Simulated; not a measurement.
# Cs2Ni2Cl6, r2SCAN +U: a self-consistent calculation at fixed positions

Program: an electronic-structure code (development build), plane waves with its own PAW datasets. The cell is a slab in vacuum. It was generated, and needn't be a real material.

## Input

Lengths are in Å, energies in eV and positions fractional. Keys for the starting density, mixing and convergence are left out.

```yaml
crystal:
  lattice:
    - [5.911033, 0.0, 0.0]
    - [0.002681, -7.229643, 0.0]
    - [0.0, 0.0, 21.32471523]
  atoms:
    - { symbol: Cs, position: [0.712171, 0.711853, 0.60140148] }
    - { symbol: Cs, position: [0.253797, 0.772357, 0.39859852] }
    - { symbol: Ni, position: [0.03904, 0.277527, 0.50091447] }
    - { symbol: Ni, position: [0.502237, 0.276915, 0.49730183] }
    - { symbol: Cl, position: [0.23033, 0.494307, 0.53648743] }
    - { symbol: Cl, position: [0.738942, 0.518042, 0.4433581] }
    - { symbol: Cl, position: [0.264777, 0.295241, 0.40834682] }
    - { symbol: Cl, position: [0.781009, 0.035777, 0.46487523] }
    - { symbol: Cl, position: [0.244953, 0.039412, 0.55230311] }
    - { symbol: Cl, position: [0.81027, 0.223416, 0.59705611] }
kpoints:
  mp_grid: { grid: [3, 3, 1], shift: [0.0, 0.0, 0.0] }
magnetization:
  spin_polarized: false
scf:
  occupations: { method: fermi_dirac, width: 0.0225 }
  lower_state_search: "off"
hamiltonian:
  pseudopotentials: { kind: paw }
  xc: r2scan
  hubbard:
    projectors: all-electron-ortho-atomic
    sites: [{ species: Ni, l: d, u: 6.51, j: 0.93 }]
efield:
  axis: 3
  dipole_correction: true
  amplitude: -0.096
basis:
  ecutwfc: 500
```

## Result

- Free energy: -29570.2601 eV per cell, -2957.0260 eV per atom (its zero depends on the PAW datasets)
- Energy extrapolated to zero smearing: -29570.2601 eV per cell
- Valence electrons: 96
- k-points at the start of the run: 5
- Spin: not polarised

Electrons near each atom are the smooth valence density's integral over a sphere (radii in Å: Cs 1.40, Ni 1.38, Cl 1.28). The spheres may overlap, only waves up to 11 Å⁻¹ are summed, and the values aren't ionic charges.

| Atom | Electrons |
|---|---|
| Cs 1 | 6.67 |
| Cs 2 | 6.67 |
| Ni 3 | 17.62 |
| Ni 4 | 17.17 |
| Cl 5 | 6.35 |
| Cl 6 | 6.18 |
| Cl 7 | 6.24 |
| Cl 8 | 6.21 |
| Cl 9 | 6.20 |
| Cl 10 | 6.18 |

Eigenvalues of the Hubbard occupation matrices (for one spin):

- Ni 3 3d: 0.38 0.96 0.99 0.99 1.00
- Ni 4 3d: 0.35 0.98 0.99 1.00 1.00

Long-wave Fourier components of the smooth valence density, as its integral over the cell times exp(-iG·r), in electrons:

| h k l | d, Å | Re | Im |
|---|---|---|---|
| 0 0 1 | 21.325 | -87.9 | -0.09 |
| 0 0 2 | 10.662 | 67.2 | 0.38 |
| 0 1 0 | 7.230 | -7.42 | -34.4 |
| 0 0 3 | 7.108 | -42.6 | -0.86 |
| 0 1 1 | 6.847 | 7.75 | 36.1 |
| 0 1 -1 | 6.847 | 6.34 | 33.2 |
| 0 1 2 | 5.984 | -7.08 | -37.4 |
| 0 1 -2 | 5.984 | -5.09 | -32.4 |
| 1 0 0 | 5.911 | 1.17 | -4.29 |
| 1 0 1 | 5.696 | -8.25 | 5.58 |
| 1 0 -1 | 5.696 | 5.99 | 3.08 |
| 0 0 4 | 5.331 | 23.1 | 1.35 |
| 1 0 2 | 5.170 | 10.2 | -6.55 |
| 1 0 -2 | 5.170 | -8.17 | -2.21 |

This state isn't known to be the ground state.
